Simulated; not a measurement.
# Sb2Si2Eu2, PBE: a self-consistent calculation at fixed positions

Program: an electronic-structure code (development build), plane waves with its own PAW datasets. The cell is a known structure type with other elements put in, then strained and with its atoms displaced. It was generated, and needn't be a real material.

## Input

Lengths are in Å, energies in eV and positions fractional. Keys for the starting density, mixing and convergence are left out.

```yaml
crystal:
  lattice:
    - [2.530029, 3.976769, 0.121957]
    - [-2.180637, 3.775047, 0.004966]
    - [0.234309, 0.146763, 9.518513]
  atoms:
    - { symbol: Sb, position: [0.356527, 0.334103, 0.249673] }
    - { symbol: Sb, position: [0.677465, 0.675163, 0.751838] }
    - { symbol: Si, position: [0.371284, 0.319436, 0.736374] }
    - { symbol: Si, position: [0.656669, 0.707397, 0.257748] }
    - { symbol: Eu, position: [0.999393, 0.994256, 0.000526] }
    - { symbol: Eu, position: [0.051528, 0.982523, 0.510543] }
kpoints:
  mp_grid: { grid: [4, 5, 2], shift: [0.0, 0.5, 0.5] }
magnetization:
  spin_polarized: false
scf:
  occupations: { method: gaussian, width: 0.0444 }
  lower_state_search: "off"
hamiltonian:
  pseudopotentials: { kind: paw }
  xc: pbe
basis:
  ecutwfc: 420
```

## Result

- Free energy: -31760.6467 eV per cell, -5293.4411 eV per atom (its zero depends on the PAW datasets)
- Energy extrapolated to zero smearing: -31760.6224 eV per cell
- Valence electrons: 72
- k-points at the start of the run: 20
- Spin: not polarised

Electrons near each atom are the smooth valence density's integral over a sphere (radii in Å: Sb 1.40, Si 1.40, Eu 1.40). The spheres may overlap, only waves up to 11 Å⁻¹ are summed, and the values aren't ionic charges.

| Atom | Electrons |
|---|---|
| Sb 1 | 13.23 |
| Sb 2 | 13.23 |
| Si 3 | 3.25 |
| Si 4 | 3.26 |
| Eu 5 | 14.66 |
| Eu 6 | 14.67 |

Long-wave Fourier components of the smooth valence density, as its integral over the cell times exp(-iG·r), in electrons:

| h k l | d, Å | Re | Im |
|---|---|---|---|
| 0 0 1 | 9.507 | -0.26 | 0.99 |
| 0 0 2 | 4.753 | -2.53 | -1.78 |
| 1 0 0 | 4.175 | 9.28 | -2.35 |
| 1 0 1 | 3.906 | -14.1 | 6.32 |
| 0 1 0 | 3.865 | 11.6 | 2.12 |
| 1 1 0 | 3.864 | 10.7 | -0.24 |
| 1 0 -1 | 3.744 | 15.3 | 1.51 |
| 1 1 1 | 3.616 | 15.3 | 1.45 |
| 0 1 -1 | 3.612 | 14.9 | -1.63 |
| 0 1 1 | 3.550 | -14.6 | 0.29 |
| 1 1 -1 | 3.544 | -14.6 | 3.86 |
| 1 0 2 | 3.230 | 30.6 | -5.78 |
| 0 0 3 | 3.169 | 0.29 | 1.95 |
| 1 0 -2 | 3.051 | 30.6 | -2.88 |

This state isn't known to be the ground state.
